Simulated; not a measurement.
# Nb2H, a composed functional: a self-consistent calculation at fixed positions

Program: an electronic-structure code (development build), plane waves with its own PAW datasets. The cell is a known structure type with other elements put in, at an estimated volume. It was generated, and needn't be a real material.

## Input

Lengths are in Å, energies in eV and positions fractional. Keys for the starting density, mixing and convergence are left out.

```yaml
crystal:
  lattice:
    - [0.0, 3.05380148, 0.0]
    - [3.05380148, 0.0, 0.0]
    - [1.52690023, 1.52690023, -3.7675808]
  atoms:
    - { symbol: Nb, position: [0.3333, 0.3333, 0.3334] }
    - { symbol: Nb, position: [0.6667, 0.6667, 0.6666] }
    - { symbol: H, position: [0.0, 0.0, 0.0] }
kpoints:
  mp_grid: { grid: [6, 6, 5], shift: [0.0, 0.0, 0.5] }
magnetization:
  spin_polarized: false
scf:
  occupations: { method: gaussian, width: 0.2462 }
  lower_state_search: "off"
hamiltonian:
  pseudopotentials: { kind: paw }
  xc:
    exchange: { pbe: { weight: 1.0, kappa: 1.008, mu: 0.1561 } }
    correlation: lda
basis:
  ecutwfc: 420
```

## Result

- Free energy: -9127.2825 eV per cell, -3042.4275 eV per atom (its zero depends on the PAW datasets)
- Energy extrapolated to zero smearing: -9127.2509 eV per cell
- Valence electrons: 27
- k-points at the start of the run: 55
- Spin: not polarised

Electrons near each atom are the smooth valence density's integral over a sphere (radii in Å: Nb 1.40, H 0.66). The spheres may overlap, only waves up to 11 Å⁻¹ are summed, and the values aren't ionic charges.

| Atom | Electrons |
|---|---|
| Nb 1 | 12.16 |
| Nb 2 | 12.16 |
| H 3 | 0.58 |

Long-wave Fourier components of the smooth valence density, as its integral over the cell times exp(-iG·r), in electrons:

| h k l | d, Å | Re | Im |
|---|---|---|---|
| 0 0 1 | 3.768 | -7.91 | 0.00 |
| 0 1 0 | 2.830 | -5.81 | 0.00 |
| 1 0 0 | 2.830 | -5.81 | 0.00 |
| 0 1 1 | 2.830 | -5.81 | 0.00 |
| 1 0 1 | 2.830 | -5.81 | 0.00 |
| 1 -1 0 | 2.159 | 9.14 | 0.00 |
| 1 1 1 | 2.159 | 9.14 | 0.00 |
| 0 1 2 | 1.940 | 7.43 | 0.00 |
| 0 1 -1 | 1.940 | 7.43 | 0.00 |
| 1 0 2 | 1.940 | 7.43 | 0.00 |
| 1 0 -1 | 1.940 | 7.43 | 0.00 |
| 0 0 2 | 1.884 | -2.81 | 0.00 |
| 1 1 0 | 1.873 | -2.82 | 0.00 |
| 1 1 2 | 1.873 | -2.82 | 0.00 |

This state isn't known to be the ground state.
